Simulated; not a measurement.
# O6B2Gd2, PBE: a self-consistent calculation at fixed positions

Program: an electronic-structure code (development build), plane waves with its own PAW datasets. The cell matches entry 4001742 of the Crystallography Open Database, at 1.048 times its volume per atom.

## Input

Lengths are in Å, energies in eV and positions fractional. Keys for the starting density, mixing and convergence are left out.

```yaml
crystal:
  lattice:
    - [2.089952, 3.619901, 0.0]
    - [-2.089952, 3.619901, 0.0]
    - [0.0, 0.0, 8.726668]
  atoms:
    - { symbol: O, position: [0.148, 0.148, 0.25] }
    - { symbol: O, position: [0.852, 0.296, 0.75] }
    - { symbol: O, position: [0.704, 0.148, 0.25] }
    - { symbol: O, position: [0.852, 0.852, 0.75] }
    - { symbol: O, position: [0.148, 0.704, 0.25] }
    - { symbol: O, position: [0.296, 0.852, 0.75] }
    - { symbol: B, position: [0.3333, 0.3334, 0.25] }
    - { symbol: B, position: [0.6666, 0.6667, 0.75] }
    - { symbol: Gd, position: [0.0, 0.0, 0.0] }
    - { symbol: Gd, position: [0.0, 0.0, 0.5] }
kpoints:
  mp_grid: { grid: [5, 5, 2], shift: [0.0, 0.0, 0.0] }
magnetization:
  spin_polarized: false
scf:
  occupations: { method: fermi_dirac }
  lower_state_search: "off"
hamiltonian:
  pseudopotentials: { kind: paw }
  xc: pbe
basis:
  ecutwfc: 420
```

## Result

- Free energy: -22362.9079 eV per cell, -2236.2908 eV per atom (its zero depends on the PAW datasets)
- Energy extrapolated to zero smearing: -22362.0978 eV per cell
- Valence electrons: 78
- k-points at the start of the run: 18
- Spin: not polarised

Electrons near each atom are the smooth valence density's integral over a sphere (radii in Å: O 0.95, B 1.15, Gd 1.40). The spheres may overlap, only waves up to 11 Å⁻¹ are summed, and the values aren't ionic charges.

| Atom | Electrons |
|---|---|
| O 1 | 5.88 |
| O 2 | 5.88 |
| O 3 | 5.88 |
| O 4 | 5.88 |
| O 5 | 5.88 |
| O 6 | 5.88 |
| B 7 | 5.88 |
| B 8 | 5.88 |
| Gd 9 | 15.85 |
| Gd 10 | 15.85 |

Long-wave Fourier components of the smooth valence density, as its integral over the cell times exp(-iG·r), in electrons:

| h k l | d, Å | Re | Im |
|---|---|---|---|
| 0 0 2 | 4.363 | -9.02 | 0.00 |
| 0 1 0 | 3.620 | 31.7 | 0.00 |
| 1 0 0 | 3.620 | 31.7 | 0.00 |
| 1 1 0 | 3.620 | 31.7 | 0.00 |
| 0 1 1 | 3.344 | -8.64 | 0.00 |
| 0 1 -1 | 3.344 | 8.64 | 0.00 |
| 1 0 1 | 3.344 | -8.64 | 0.00 |
| 1 0 -1 | 3.344 | 8.64 | 0.00 |
| 1 1 1 | 3.344 | 8.64 | 0.00 |
| 1 1 -1 | 3.344 | -8.64 | 0.00 |
| 0 1 2 | 2.786 | 13.4 | 0.00 |
| 0 1 -2 | 2.786 | 13.4 | 0.00 |
| 1 0 2 | 2.786 | 13.4 | 0.00 |
| 1 0 -2 | 2.786 | 13.4 | 0.00 |

This state isn't known to be the ground state.
